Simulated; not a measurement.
# NiHg, PBE: a self-consistent calculation at fixed positions

Program: an electronic-structure code (development build), plane waves with its own PAW datasets. The cell matches entry 7221171 of the Crystallography Open Database, at 1.031 times its volume per atom.

## Input

Lengths are in Å, energies in eV and positions fractional. Keys for the starting density, mixing and convergence are left out.

```yaml
crystal:
  lattice:
    - [3.015759, 0.0, 0.0]
    - [0.0, 3.015759, 0.0]
    - [0.0, 0.0, 3.172356]
  atoms:
    - { symbol: Ni, position: [0.5, 0.5, 0.5] }
    - { symbol: Hg, position: [0.0, 0.0, 0.0] }
kpoints:
  mp_grid: { grid: [6, 6, 6], shift: [0.5, 0.5, 0.5] }
magnetization:
  spin_polarized: false
scf:
  occupations: { method: fermi_dirac }
  lower_state_search: "off"
hamiltonian:
  pseudopotentials: { kind: paw }
  xc: pbe
basis:
  ecutwfc: 420
```

## Result

- Free energy: -19652.6785 eV per cell, -9826.3392 eV per atom (its zero depends on the PAW datasets)
- Energy extrapolated to zero smearing: -19652.6587 eV per cell
- Valence electrons: 38
- k-points at the start of the run: 18
- Spin: not polarised

Electrons near each atom are the smooth valence density's integral over a sphere (radii in Å: Ni 1.38, Hg 1.40). The spheres may overlap, only waves up to 11 Å⁻¹ are summed, and the values aren't ionic charges.

| Atom | Electrons |
|---|---|
| Ni 1 | 17.72 |
| Hg 2 | 18.90 |

Long-wave Fourier components of the smooth valence density, as its integral over the cell times exp(-iG·r), in electrons:

| h k l | d, Å | Re | Im |
|---|---|---|---|
| 0 0 1 | 3.172 | -0.95 | 0.00 |
| 0 1 0 | 3.016 | -1.14 | 0.00 |
| 1 0 0 | 3.016 | -1.14 | 0.00 |
| 0 1 1 | 2.186 | 20.1 | 0.00 |
| 0 1 -1 | 2.186 | 20.1 | 0.00 |
| 1 0 1 | 2.186 | 20.1 | 0.00 |
| 1 0 -1 | 2.186 | 20.1 | 0.00 |
| 1 1 0 | 2.132 | 19.6 | 0.00 |
| 1 -1 0 | 2.132 | 19.6 | 0.00 |
| 1 1 1 | 1.770 | -3.19 | 0.00 |
| 1 1 -1 | 1.770 | -3.19 | 0.00 |
| 1 -1 1 | 1.770 | -3.19 | 0.00 |
| 1 -1 -1 | 1.770 | -3.19 | 0.00 |
| 0 0 2 | 1.586 | 13.3 | 0.00 |

This state isn't known to be the ground state.
